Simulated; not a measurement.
# Cu3PbTe4, PBE with spin-orbit coupling: a self-consistent calculation at fixed positions

Program: an electronic-structure code (development build), plane waves with its own PAW datasets. The cell is a known structure type with other elements put in, at an estimated volume. It was generated, and needn't be a real material.

## Input

Lengths are in Å, energies in eV and positions fractional. Keys for the starting density, mixing and convergence are left out.

```yaml
crystal:
  lattice:
    - [0.0, 6.0579074, 0.0]
    - [6.0579074, 0.0, 0.0]
    - [3.0289537, 3.0289537, -6.03554132]
  atoms:
    - { symbol: Cu, position: [0.5, 0.5, 0.0], spin: 1, spin_axis: [0.40925, 0.40925, -0.81549] }
    - { symbol: Pb, position: [0.0, 0.0, 0.0] }
    - { symbol: Te, position: [0.61081, 0.61081, 0.26258] }
    - { symbol: Te, position: [0.38919, 0.87339, 0.73742] }
    - { symbol: Te, position: [0.12661, 0.12661, 0.26258] }
    - { symbol: Te, position: [0.87339, 0.38919, 0.73742] }
    - { symbol: Cu, position: [0.75, 0.25, 0.5], spin: 1, spin_axis: [0.40925, 0.40925, -0.81549] }
    - { symbol: Cu, position: [0.25, 0.75, 0.5], spin: 1, spin_axis: [0.40925, 0.40925, -0.81549] }
kpoints:
  mp_grid: { grid: [4, 4, 3], shift: [0.5, 0.5, 0.0] }
magnetization:
  noncollinear: true
  spin_orbit: true
scf:
  occupations: { method: fermi_dirac }
hamiltonian:
  pseudopotentials: { kind: paw_fr }
  xc: pbe
basis:
  ecutwfc: 420
```

## Result

- Free energy: -59752.5538 eV per cell, -7469.0692 eV per atom (its zero depends on the PAW datasets)
- Energy extrapolated to zero smearing: -59752.4924 eV per cell
- Valence electrons: 135
- k-points at the start of the run: 26
- Spin: spinor wavefunctions, with every site's spin moment under 0.01 μB

Electrons near each atom are the smooth valence density's integral over a sphere (radii in Å: Cu 1.40, Pb 1.40, Te 1.40). The spheres may overlap, only waves up to 11 Å⁻¹ are summed, and the values aren't ionic charges.

| Atom | Electrons |
|---|---|
| Cu 1 | 18.48 |
| Pb 2 | 12.27 |
| Te 3 | 14.23 |
| Te 4 | 14.23 |
| Te 5 | 14.23 |
| Te 6 | 14.23 |
| Cu 7 | 18.56 |
| Cu 8 | 18.56 |

Long-wave Fourier components of the smooth valence density, as its integral over the cell times exp(-iG·r), in electrons:

| h k l | d, Å | Re | Im |
|---|---|---|---|
| 0 0 1 | 6.035 | -10.3 | 0.00 |
| 0 1 0 | 5.414 | -7.98 | 0.00 |
| 0 1 1 | 5.414 | -7.98 | 0.00 |
| 1 0 0 | 5.414 | -7.98 | 0.00 |
| 1 0 1 | 5.414 | -7.98 | 0.00 |
| 1 1 1 | 4.284 | -6.53 | 0.00 |
| 1 -1 0 | 4.284 | -6.54 | 0.00 |
| 1 1 0 | 3.493 | 55.1 | -42.0 |
| 1 1 2 | 3.493 | 55.1 | 42.0 |
| 1 -1 1 | 3.493 | 55.1 | -42.0 |
| 1 -1 -1 | 3.493 | 55.1 | 42.0 |
| 0 1 2 | 3.352 | -5.41 | 0.00 |
| 0 1 -1 | 3.352 | -5.41 | 0.00 |
| 1 0 2 | 3.352 | -5.41 | 0.00 |

This state isn't known to be the ground state.
